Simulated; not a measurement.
# P2O8Y2, PBE: a self-consistent calculation at fixed positions

Program: an electronic-structure code (development build), plane waves with its own PAW datasets. The cell is strained, with displaced atoms. It was generated, and needn't be a real material.

## Input

Lengths are in Å, energies in eV and positions fractional. Keys for the starting density, mixing and convergence are left out.

```yaml
crystal:
  lattice:
    - [-3.386481, 3.517599, 3.101296]
    - [3.324351, -3.327202, 2.813543]
    - [3.432508, 3.37323, -2.884339]
  atoms:
    - { symbol: P, position: [0.632612, 0.37845, 0.247783] }
    - { symbol: P, position: [0.387756, 0.626572, 0.73484] }
    - { symbol: O, position: [0.308669, 0.228151, 0.080943] }
    - { symbol: O, position: [0.257206, 0.673994, 0.939473] }
    - { symbol: O, position: [0.679105, 0.244393, 0.427049] }
    - { symbol: O, position: [0.217371, 0.291277, 0.551486] }
    - { symbol: O, position: [0.678686, 0.760549, 0.916546] }
    - { symbol: O, position: [0.750454, 0.690581, 0.43182] }
    - { symbol: O, position: [0.348786, 0.784969, 0.553147] }
    - { symbol: O, position: [0.764735, 0.334789, 0.054791] }
    - { symbol: "Y", position: [0.876381, 0.121941, 0.76747] }
    - { symbol: "Y", position: [0.122404, 0.873134, 0.247765] }
kpoints:
  mp_grid: { grid: [4, 4, 4], shift: [0.5, 0.5, 0.0] }
magnetization:
  spin_polarized: false
scf:
  occupations: { method: methfessel_paxton, width: 0.1341 }
  lower_state_search: "off"
hamiltonian:
  pseudopotentials: { kind: paw }
  xc: pbe
basis:
  ecutwfc: 420
```

## Result

- Free energy: -13761.8722 eV per cell, -1146.8227 eV per atom (its zero depends on the PAW datasets)
- Energy extrapolated to zero smearing: -13761.8722 eV per cell
- Valence electrons: 80
- k-points at the start of the run: 32
- Spin: not polarised

Electrons near each atom are the smooth valence density's integral over a sphere (radii in Å: P 1.39, O 0.95, Y 1.40). The spheres may overlap, only waves up to 11 Å⁻¹ are summed, and the values aren't ionic charges.

| Atom | Electrons |
|---|---|
| P 1 | 11.17 |
| P 2 | 10.69 |
| O 3 | 5.96 |
| O 4 | 5.91 |
| O 5 | 6.06 |
| O 6 | 5.99 |
| O 7 | 6.09 |
| O 8 | 6.03 |
| O 9 | 5.96 |
| O 10 | 5.99 |
| Y 11 | 8.96 |
| Y 12 | 8.97 |

Long-wave Fourier components of the smooth valence density, as its integral over the cell times exp(-iG·r), in electrons:

| h k l | d, Å | Re | Im |
|---|---|---|---|
| 0 0 1 | 4.855 | 0.18 | -0.98 |
| 1 -1 0 | 4.785 | 0.10 | 0.82 |
| 1 0 0 | 4.629 | -1.86 | 0.67 |
| 1 0 -1 | 4.494 | 1.27 | 0.76 |
| 0 1 0 | 4.399 | 0.34 | 0.07 |
| 0 1 -1 | 4.346 | 1.29 | -1.04 |
| 1 -1 1 | 3.440 | -23.5 | 0.52 |
| 1 -1 -1 | 3.378 | 21.7 | -0.08 |
| 1 1 -1 | 2.952 | 0.81 | 1.48 |
| 1 0 1 | 2.788 | 1.13 | -0.12 |
| 2 -1 0 | 2.784 | 3.23 | -0.89 |
| 2 -1 -1 | 2.738 | -3.55 | -0.31 |
| 0 1 1 | 2.719 | -3.37 | 0.41 |
| 1 0 -2 | 2.700 | 4.13 | -0.66 |

This state isn't known to be the ground state.
